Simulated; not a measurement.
# Ni2Si2, r2SCAN: a self-consistent calculation at fixed positions

Program: an electronic-structure code (development build), plane waves with its own PAW datasets. The cell matches entry 2300377 of the Crystallography Open Database, at 1.012 times its volume per atom.

## Input

Lengths are in Å, energies in eV and positions fractional. Keys for the starting density, mixing and convergence are left out.

```yaml
crystal:
  lattice:
    - [3.28654708, 0.0, 0.0]
    - [0.0, 3.0386831, 0.0]
    - [0.0, 0.0, 4.7164837]
  atoms:
    - { symbol: Ni, position: [0.25, 0.25, 0.34422] }
    - { symbol: Ni, position: [0.75, 0.75, 0.65578] }
    - { symbol: Si, position: [0.25, 0.25, 0.8423] }
    - { symbol: Si, position: [0.75, 0.75, 0.1577] }
kpoints:
  mp_grid: { grid: [6, 6, 4], shift: [0.5, 0.5, 0.0] }
magnetization:
  spin_polarized: false
scf:
  occupations: { method: gaussian, width: 0.2058 }
  lower_state_search: "off"
hamiltonian:
  pseudopotentials: { kind: paw }
  xc: r2scan
basis:
  ecutwfc: 500
```

## Result

- Free energy: -12970.3295 eV per cell, -3242.5824 eV per atom (its zero depends on the PAW datasets)
- Energy extrapolated to zero smearing: -12970.3187 eV per cell
- Valence electrons: 44
- k-points at the start of the run: 27
- Spin: not polarised

Electrons near each atom are the smooth valence density's integral over a sphere (radii in Å: Ni 1.38, Si 1.40). The spheres may overlap, only waves up to 11 Å⁻¹ are summed, and the values aren't ionic charges.

| Atom | Electrons |
|---|---|
| Ni 1 | 18.15 |
| Ni 2 | 18.15 |
| Si 3 | 3.73 |
| Si 4 | 3.73 |

Long-wave Fourier components of the smooth valence density, as its integral over the cell times exp(-iG·r), in electrons:

| h k l | d, Å | Re | Im |
|---|---|---|---|
| 0 0 1 | 4.716 | -15.2 | 0.00 |
| 1 0 1 | 2.696 | -20.3 | 0.00 |
| 1 0 -1 | 2.696 | 20.3 | 0.00 |
| 0 1 1 | 2.554 | -19.8 | 0.00 |
| 0 1 -1 | 2.554 | 19.8 | 0.00 |
| 0 0 2 | 2.358 | -9.36 | 0.00 |
| 1 1 0 | 2.231 | -23.3 | 0.00 |
| 1 -1 0 | 2.231 | 23.3 | 0.00 |
| 1 1 1 | 2.017 | 11.7 | 0.00 |
| 1 1 -1 | 2.017 | 11.7 | 0.00 |
| 1 -1 1 | 2.017 | -11.7 | 0.00 |
| 1 -1 -1 | 2.017 | -11.7 | 0.00 |
| 1 0 2 | 1.916 | 18.4 | 0.00 |
| 1 0 -2 | 1.916 | -18.4 | 0.00 |

This state isn't known to be the ground state.
